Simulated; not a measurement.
# Pt4Dy2Si4, PBE: a self-consistent calculation at fixed positions

Program: an electronic-structure code (development build), plane waves with its own PAW datasets. The cell matches entry 1525173 of the Crystallography Open Database, at 1.007 times its volume per atom.

## Input

Lengths are in Å, energies in eV and positions fractional. Keys for the starting density, mixing and convergence are left out.

```yaml
crystal:
  lattice:
    - [0.0, 4.16154779, 0.0]
    - [2.0807739, -2.0807739, 4.91627936]
    - [-4.16154779, 0.0, 9.83255873]
  atoms:
    - { symbol: Pt, position: [0.125, 0.25, 0.625] }
    - { symbol: Pt, position: [0.625, 0.25, 0.125] }
    - { symbol: Pt, position: [0.375, 0.75, 0.875] }
    - { symbol: Pt, position: [0.875, 0.75, 0.375] }
    - { symbol: Dy, position: [0.0, 0.0, 0.0], spin: 5.0 }
    - { symbol: Dy, position: [0.5, 0.0, 0.5], spin: 5.0 }
    - { symbol: Si, position: [0.1875, 0.375, 0.1875] }
    - { symbol: Si, position: [0.6875, 0.375, 0.6875] }
    - { symbol: Si, position: [0.3125, 0.625, 0.3125] }
    - { symbol: Si, position: [0.8125, 0.625, 0.8125] }
kpoints:
  mp_grid: { grid: [5, 5, 3], shift: [0.0, 0.0, 0.5] }
magnetization:
  spin_polarized: true
scf:
  occupations: { method: fermi_dirac }
hamiltonian:
  pseudopotentials: { kind: paw }
  xc: pbe
basis:
  ecutwfc: 420
```

## Result

- Free energy: -73855.9736 eV per cell, -7385.5974 eV per atom (its zero depends on the PAW datasets)
- Energy extrapolated to zero smearing: -73855.7656 eV per cell
- Valence electrons: 128
- k-points at the start of the run: 24
- Spin: collinear
- Total spin moment of the cell: about 9.4 μB

Electrons near each atom are the smooth valence density's integral over a sphere (radii in Å: Pt 1.40, Dy 1.40, Si 1.40). The spheres may overlap, only waves up to 11 Å⁻¹ are summed, and the values aren't ionic charges. The spin moments are the program's own, from other spheres that don't overlap.

| Atom | Electrons | Spin moment, μB |
|---|---|---|
| Pt 1 | 17.31 | 0.01 |
| Pt 2 | 17.31 | 0.01 |
| Pt 3 | 17.31 | 0.01 |
| Pt 4 | 17.31 | 0.01 |
| Dy 5 | 17.79 | 4.68 |
| Dy 6 | 17.79 | 4.68 |
| Si 7 | 3.90 | 0.00 |
| Si 8 | 3.90 | 0.00 |
| Si 9 | 3.90 | 0.00 |
| Si 10 | 3.90 | 0.00 |

Long-wave Fourier components of the smooth valence density, as its integral over the cell times exp(-iG·r), in electrons:

| h k l | d, Å | Re | Im |
|---|---|---|---|
| 0 1 2 | 4.916 | -26.3 | 0.00 |
| 0 0 2 | 3.832 | 24.0 | 0.00 |
| 0 1 0 | 3.832 | 24.0 | 0.00 |
| 1 0 1 | 3.832 | 24.0 | 0.00 |
| 1 -1 -1 | 3.832 | 24.0 | 0.00 |
| 1 0 -1 | 2.943 | -13.9 | 0.00 |
| 1 -1 1 | 2.943 | -13.9 | 0.00 |
| 0 1 4 | 2.575 | 24.0 | 0.00 |
| 0 2 2 | 2.575 | 24.0 | 0.00 |
| 1 1 3 | 2.575 | 24.0 | 0.00 |
| 1 -2 -3 | 2.575 | 24.0 | 0.00 |
| 1 0 3 | 2.525 | 57.9 | 0.00 |
| 1 -1 -3 | 2.525 | 57.9 | 0.00 |
| 1 1 1 | 2.525 | 57.9 | 0.00 |

This state isn't known to be the ground state. An open f shell has many self-consistent states, and a run often ends in a higher one.
